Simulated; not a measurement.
# PdS, PBE +U: a self-consistent calculation at fixed positions

Program: an electronic-structure code (development build), plane waves with its own PAW datasets. The cell is a known structure type with other elements put in, at an estimated volume. It was generated, and needn't be a real material.

## Input

Lengths are in Å, energies in eV and positions fractional. Keys for the starting density, mixing and convergence are left out.

```yaml
crystal:
  lattice:
    - [0.0, 2.60877197, 2.60877197]
    - [2.60877197, 0.0, 2.60877197]
    - [2.60877197, 2.60877197, 0.0]
  atoms:
    - { symbol: Pd, position: [0.0, 0.0, 0.0], spin: 2.0 }
    - { symbol: S, position: [0.5, 0.5, 0.5] }
kpoints:
  mp_grid: { grid: [6, 6, 6], shift: [0.0, 0.0, 0.0] }
magnetization:
  spin_polarized: true
scf:
  occupations: { method: fermi_dirac }
hamiltonian:
  pseudopotentials: { kind: paw }
  xc: pbe
  hubbard:
    projectors: all-electron-ortho-atomic
    sites: [{ species: Pd, l: d, u_eff: 1.36 }]
basis:
  ecutwfc: 420
```

## Result

- Free energy: -7874.6450 eV per cell, -3937.3225 eV per atom (its zero depends on the PAW datasets)
- Energy extrapolated to zero smearing: -7874.6227 eV per cell
- Valence electrons: 24
- k-points at the start of the run: 16
- Spin: collinear, with every site's spin moment under 0.01 μB

Electrons near each atom are the smooth valence density's integral over a sphere (radii in Å: Pd 1.40, S 1.32). The spheres may overlap, only waves up to 11 Å⁻¹ are summed, and the values aren't ionic charges.

| Atom | Electrons |
|---|---|
| Pd 1 | 17.12 |
| S 2 | 5.21 |

Eigenvalues of the Hubbard occupation matrices (spin up; spin down):

- Pd 1 4d: 0.80 0.80 0.99 0.99 0.99; 0.80 0.80 0.99 0.99 0.99

Long-wave Fourier components of the smooth valence density, as its integral over the cell times exp(-iG·r), in electrons:

| h k l | d, Å | Re | Im |
|---|---|---|---|
| 0 0 1 | 3.012 | 9.09 | 0.00 |
| 0 1 0 | 3.012 | 9.09 | 0.00 |
| 1 0 0 | 3.012 | 9.09 | 0.00 |
| 1 1 1 | 3.012 | 9.09 | 0.00 |
| 0 1 1 | 2.609 | 12.2 | 0.00 |
| 1 0 1 | 2.609 | 12.2 | 0.00 |
| 1 1 0 | 2.609 | 12.2 | 0.00 |
| 0 1 -1 | 1.845 | 7.03 | 0.00 |
| 1 0 -1 | 1.845 | 7.03 | 0.00 |
| 1 1 2 | 1.845 | 7.03 | 0.00 |
| 1 2 1 | 1.845 | 7.03 | 0.00 |
| 1 -1 0 | 1.845 | 7.03 | 0.00 |
| 2 1 1 | 1.845 | 7.03 | 0.00 |
| 1 1 -1 | 1.573 | 4.67 | 0.00 |

This state isn't known to be the ground state.
